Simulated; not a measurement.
# SnSe4CoCu2, PBEsol: a self-consistent calculation at fixed positions

Program: an electronic-structure code (development build), plane waves with its own PAW datasets. The cell is a crystal's, with a point defect. It was generated, and needn't be a real material.

## Input

Lengths are in Å, energies in eV and positions fractional. Keys for the starting density, mixing and convergence are left out.

```yaml
crystal:
  lattice:
    - [0.219907, 5.667768, -0.114021]
    - [5.416084, 0.219907, -0.027715]
    - [2.845704, 3.057835, -5.19082]
  atoms:
    - { symbol: Sn, position: [0.458771, 0.528047, 0.019747] }
    - { symbol: Se, position: [0.0145, 0.984951, 0.976173] }
    - { symbol: Se, position: [0.379409, 0.406605, 0.704113] }
    - { symbol: Se, position: [0.598306, 0.079735, 0.269219] }
    - { symbol: Co, position: [0.926848, 0.88535, 0.70823] }
    - { symbol: Se, position: [0.120129, 0.661842, 0.23379] }
    - { symbol: Cu, position: [0.689321, 0.229627, 0.56724] }
    - { symbol: Cu, position: [0.236086, 0.776152, 0.464514] }
kpoints:
  mp_grid: { grid: [4, 4, 4], shift: [0.0, 0.5, 0.5] }
magnetization:
  spin_polarized: false
scf:
  occupations: { method: fermi_dirac }
  lower_state_search: "off"
hamiltonian:
  pseudopotentials: { kind: paw }
  xc: pbesol
basis:
  ecutwfc: 420
```

## Result

- Free energy: -45908.8491 eV per cell, -5738.6061 eV per atom (its zero depends on the PAW datasets)
- Energy extrapolated to zero smearing: -45908.7740 eV per cell
- Valence electrons: 133
- k-points at the start of the run: 32
- Spin: not polarised

Electrons near each atom are the smooth valence density's integral over a sphere (radii in Å: Sn 1.40, Se 1.40, Co 1.39, Cu 1.40). The spheres may overlap, only waves up to 11 Å⁻¹ are summed, and the values aren't ionic charges.

| Atom | Electrons |
|---|---|
| Sn 1 | 12.76 |
| Se 2 | 15.41 |
| Se 3 | 15.63 |
| Se 4 | 15.24 |
| Co 5 | 16.91 |
| Se 6 | 15.89 |
| Cu 7 | 19.07 |
| Cu 8 | 19.46 |

Long-wave Fourier components of the smooth valence density, as its integral over the cell times exp(-iG·r), in electrons:

| h k l | d, Å | Re | Im |
|---|---|---|---|
| 0 0 1 | 5.117 | -15.8 | 4.55 |
| 1 0 1 | 5.036 | -0.69 | 2.30 |
| 1 0 0 | 4.861 | 0.34 | -9.14 |
| 0 1 1 | 4.794 | 9.14 | 2.73 |
| 0 1 0 | 4.762 | 12.3 | 10.4 |
| 1 1 1 | 4.069 | -12.0 | 1.65 |
| 1 -1 0 | 3.760 | -8.52 | -9.41 |
| 1 1 2 | 3.242 | 55.6 | -43.8 |
| 1 1 0 | 3.130 | 51.9 | 50.5 |
| 1 -1 1 | 3.062 | 40.1 | 50.0 |
| 1 -1 -1 | 2.998 | 37.2 | -33.0 |
| 1 0 2 | 2.976 | 9.72 | 0.15 |
| 0 1 2 | 2.895 | -11.1 | 7.73 |
| 0 1 -1 | 2.874 | -13.4 | 3.06 |

This state isn't known to be the ground state.
